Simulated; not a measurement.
# Br4F12, a composed functional: a self-consistent calculation at fixed positions

Program: an electronic-structure code (development build), plane waves with its own PAW datasets. The cell is a known structure type with other elements put in, then strained and with its atoms displaced. It was generated, and needn't be a real material.

## Input

Lengths are in Å, energies in eV and positions fractional. Keys for the starting density, mixing and convergence are left out.

```yaml
crystal:
  lattice:
    - [9.088969, 0.128895, 0.096254]
    - [0.088999, 6.25619, -0.00175]
    - [0.049327, -0.001299, 4.702272]
  atoms:
    - { symbol: Br, position: [0.141868, 0.256196, 0.40359] }
    - { symbol: Br, position: [0.337387, 0.760969, 0.874521] }
    - { symbol: Br, position: [0.658462, 0.258294, 0.130918] }
    - { symbol: Br, position: [0.842064, 0.757148, 0.63356] }
    - { symbol: F, position: [0.037691, 0.256469, 0.082328] }
    - { symbol: F, position: [0.465855, 0.768166, 0.584768] }
    - { symbol: F, position: [0.532323, 0.268062, 0.376699] }
    - { symbol: F, position: [0.962751, 0.738318, 0.887781] }
    - { symbol: F, position: [0.143535, 0.519971, 0.368134] }
    - { symbol: F, position: [0.351677, 0.453643, 0.864105] }
    - { symbol: F, position: [0.638856, 0.977693, 0.145017] }
    - { symbol: F, position: [0.848635, 0.035462, 0.633828] }
    - { symbol: F, position: [0.852979, 0.454322, 0.645287] }
    - { symbol: F, position: [0.652677, 0.51819, 0.145938] }
    - { symbol: F, position: [0.335394, 0.038575, 0.866699] }
    - { symbol: F, position: [0.155956, 0.972186, 0.365467] }
kpoints:
  mp_grid: { grid: [2, 3, 4], shift: [0.0, 0.0, 0.5] }
magnetization:
  spin_polarized: false
scf:
  occupations: { method: fermi_dirac, width: 0.0232 }
  lower_state_search: "off"
hamiltonian:
  pseudopotentials: { kind: paw }
  xc: { exchange: r2scan, correlation: pbesol }
basis:
  ecutwfc: 500
```

## Result

- Free energy: -20907.9355 eV per cell, -1306.7460 eV per atom (its zero depends on the PAW datasets)
- Energy extrapolated to zero smearing: -20907.9355 eV per cell
- Valence electrons: 112
- k-points at the start of the run: 12
- Spin: not polarised

Electrons near each atom are the smooth valence density's integral over a sphere (radii in Å: Br 1.40, F 0.96). The spheres may overlap, only waves up to 11 Å⁻¹ are summed, and the values aren't ionic charges.

| Atom | Electrons |
|---|---|
| Br 1 | 7.47 |
| Br 2 | 6.91 |
| Br 3 | 8.44 |
| Br 4 | 7.46 |
| F 5 | 6.68 |
| F 6 | 6.68 |
| F 7 | 6.86 |
| F 8 | 6.81 |
| F 9 | 6.84 |
| F 10 | 6.69 |
| F 11 | 6.80 |
| F 12 | 6.77 |
| F 13 | 6.72 |
| F 14 | 6.89 |
| F 15 | 6.77 |
| F 16 | 6.77 |

Long-wave Fourier components of the smooth valence density, as its integral over the cell times exp(-iG·r), in electrons:

| h k l | d, Å | Re | Im |
|---|---|---|---|
| 1 0 0 | 9.085 | 0.80 | -0.34 |
| 0 1 0 | 6.254 | -0.53 | -3.33 |
| 1 1 0 | 5.221 | -1.11 | -1.58 |
| 1 -1 0 | 5.085 | -1.31 | -1.14 |
| 0 0 1 | 4.702 | -0.57 | 0.18 |
| 2 0 0 | 4.542 | 0.49 | -0.73 |
| 1 0 1 | 4.212 | -5.34 | 3.20 |
| 1 0 -1 | 4.140 | -6.97 | -3.59 |
| 0 1 -1 | 3.760 | 15.6 | -2.10 |
| 0 1 1 | 3.756 | -17.1 | -0.57 |
| 2 1 0 | 3.726 | -16.0 | 0.85 |
| 2 -1 0 | 3.627 | 11.6 | 0.27 |
| 1 1 1 | 3.514 | -1.09 | -0.62 |
| 1 1 -1 | 3.474 | -1.89 | 2.27 |

This state isn't known to be the ground state.
